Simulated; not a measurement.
# Cl4Zn2, PBE: a self-consistent calculation at fixed positions

Program: an electronic-structure code (development build), plane waves with its own PAW datasets. The cell is a slab in vacuum. It was generated, and needn't be a real material.

## Input

Lengths are in Å, energies in eV and positions fractional. Keys for the starting density, mixing and convergence are left out.

```yaml
crystal:
  lattice:
    - [3.556201, 0.0, 0.0]
    - [0.084569, 5.803673, 0.0]
    - [0.0, 0.0, 20.48102927]
  atoms:
    - { symbol: Cl, position: [0.923733, 0.233563, 0.47479611] }
    - { symbol: Cl, position: [0.446069, 0.232162, 0.62632371] }
    - { symbol: Cl, position: [0.428915, 0.776967, 0.42052266] }
    - { symbol: Cl, position: [0.903541, 0.762043, 0.5715282] }
    - { symbol: Zn, position: [0.914841, 0.004461, 0.37367629] }
    - { symbol: Zn, position: [0.436781, 0.994615, 0.52184997] }
kpoints:
  mp_grid: { grid: [5, 3, 1], shift: [0.0, 0.0, 0.0] }
magnetization:
  spin_polarized: false
scf:
  occupations: { method: fermi_dirac }
hamiltonian:
  pseudopotentials: { kind: paw }
  xc: pbe
basis:
  ecutwfc: 420
```

## Result

- Free energy: -10958.9275 eV per cell, -1826.4879 eV per atom (its zero depends on the PAW datasets)
- Energy extrapolated to zero smearing: -10958.8428 eV per cell
- Valence electrons: 52
- k-points at the start of the run: 8
- Spin: not polarised

Electrons near each atom are the smooth valence density's integral over a sphere (radii in Å: Cl 1.28, Zn 1.40). The spheres may overlap, only waves up to 11 Å⁻¹ are summed, and the values aren't ionic charges.

| Atom | Electrons |
|---|---|
| Cl 1 | 6.22 |
| Cl 2 | 5.99 |
| Cl 3 | 6.23 |
| Cl 4 | 6.16 |
| Zn 5 | 10.96 |
| Zn 6 | 11.18 |

Long-wave Fourier components of the smooth valence density, as its integral over the cell times exp(-iG·r), in electrons:

| h k l | d, Å | Re | Im |
|---|---|---|---|
| 0 0 1 | 20.481 | -44.0 | -3.15 |
| 0 0 2 | 10.241 | 24.7 | 4.06 |
| 0 0 3 | 6.827 | -4.90 | -1.86 |
| 0 1 0 | 5.804 | 23.8 | 0.04 |
| 0 1 1 | 5.584 | -16.9 | -6.56 |
| 0 1 -1 | 5.584 | -23.1 | 5.26 |
| 0 0 4 | 5.120 | -6.12 | -2.57 |
| 0 1 2 | 5.049 | 7.35 | 9.04 |
| 0 1 -2 | 5.049 | 14.5 | -5.86 |
| 0 1 3 | 4.422 | -1.23 | -4.35 |
| 0 1 -3 | 4.422 | -2.93 | 2.06 |
| 0 0 5 | 4.096 | 5.89 | 7.06 |
| 0 1 4 | 3.840 | 1.49 | -5.94 |
| 0 1 -4 | 3.840 | -5.32 | 2.97 |

This state isn't known to be the ground state.
